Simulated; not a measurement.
# Lu5Tl15, r2SCAN: a self-consistent calculation at fixed positions

Program: an electronic-structure code (development build), plane waves with its own PAW datasets. The cell is a slab in vacuum. It was generated, and needn't be a real material.

## Input

Lengths are in Å, energies in eV and positions fractional. Keys for the starting density, mixing and convergence are left out.

```yaml
crystal:
  lattice:
    - [4.788937, 0.0, 0.0]
    - [0.204405, 4.619967, 0.0]
    - [0.0, 0.0, 37.86481286]
  atoms:
    - { symbol: Lu, position: [0.982028, 0.932893, 0.28828416] }
    - { symbol: Lu, position: [0.018399, 0.8656, 0.40705182] }
    - { symbol: Lu, position: [0.015306, 0.782309, 0.53275528] }
    - { symbol: Lu, position: [0.017723, 0.715426, 0.65057464] }
    - { symbol: Lu, position: [0.991311, 0.643924, 0.77344633] }
    - { symbol: Tl, position: [0.008219, 0.478988, 0.22448282] }
    - { symbol: Tl, position: [0.997061, 0.423956, 0.34700077] }
    - { symbol: Tl, position: [0.012504, 0.338138, 0.47368843] }
    - { symbol: Tl, position: [0.997325, 0.282615, 0.59119694] }
    - { symbol: Tl, position: [0.025427, 0.190372, 0.71254243] }
    - { symbol: Tl, position: [0.485501, 0.975328, 0.22714471] }
    - { symbol: Tl, position: [0.497931, 0.902568, 0.34934306] }
    - { symbol: Tl, position: [0.493257, 0.832584, 0.46663354] }
    - { symbol: Tl, position: [0.514039, 0.763523, 0.59246221] }
    - { symbol: Tl, position: [0.510871, 0.682324, 0.71326481] }
    - { symbol: Tl, position: [0.491963, 0.465729, 0.28831306] }
    - { symbol: Tl, position: [0.496282, 0.34696, 0.40997202] }
    - { symbol: Tl, position: [0.524438, 0.280706, 0.5298955] }
    - { symbol: Tl, position: [0.493273, 0.228413, 0.65175848] }
    - { symbol: Tl, position: [0.513493, 0.149618, 0.77551718] }
kpoints:
  mp_grid: { grid: [4, 4, 1], shift: [0.0, 0.0, 0.0] }
magnetization:
  spin_polarized: false
scf:
  occupations: { method: fermi_dirac }
  lower_state_search: "off"
hamiltonian:
  pseudopotentials: { kind: paw }
  xc: r2scan
efield:
  axis: 3
  dipole_correction: true
basis:
  ecutwfc: 500
```

## Result

- Free energy: -245598.6809 eV per cell, -12279.9340 eV per atom (its zero depends on the PAW datasets)
- Energy extrapolated to zero smearing: -245598.5322 eV per cell
- Valence electrons: 320
- k-points at the start of the run: 10
- Spin: not polarised

Electrons near each atom are the smooth valence density's integral over a sphere (radii in Å: Lu 1.40, Tl 1.40). The spheres may overlap, only waves up to 11 Å⁻¹ are summed, and the values aren't ionic charges.

| Atom | Electrons |
|---|---|
| Lu 1 | 22.75 |
| Lu 2 | 22.76 |
| Lu 3 | 22.76 |
| Lu 4 | 22.77 |
| Lu 5 | 22.65 |
| Tl 6 | 11.26 |
| Tl 7 | 11.40 |
| Tl 8 | 11.38 |
| Tl 9 | 11.41 |
| Tl 10 | 11.37 |
| Tl 11 | 11.28 |
| Tl 12 | 11.39 |
| Tl 13 | 11.36 |
| Tl 14 | 11.39 |
| Tl 15 | 11.36 |
| Tl 16 | 11.39 |
| Tl 17 | 11.38 |
| Tl 18 | 11.37 |
| Tl 19 | 11.37 |
| Tl 20 | 11.32 |

Long-wave Fourier components of the smooth valence density, as its integral over the cell times exp(-iG·r), in electrons:

| h k l | d, Å | Re | Im |
|---|---|---|---|
| 0 0 1 | 37.865 | -158 | 6.04 |
| 0 0 2 | 18.932 | -52.9 | 3.71 |
| 0 0 3 | 12.622 | 30.9 | -2.49 |
| 0 0 4 | 9.466 | 39.0 | -10.7 |
| 0 0 5 | 7.573 | 7.29 | 1.40 |
| 0 0 6 | 6.311 | -26.8 | 12.2 |
| 0 0 7 | 5.409 | -20.7 | 15.7 |
| 1 0 0 | 4.784 | 54.7 | -4.47 |
| 1 0 1 | 4.747 | -27.8 | 9.90 |
| 1 0 -1 | 4.747 | -26.9 | -1.01 |
| 0 0 8 | 4.733 | 9.67 | -53.1 |
| 1 0 2 | 4.638 | -10.5 | -1.11 |
| 1 0 -2 | 4.638 | -7.74 | -4.37 |
| 0 1 0 | 4.620 | 7.20 | 45.1 |

This state isn't known to be the ground state.
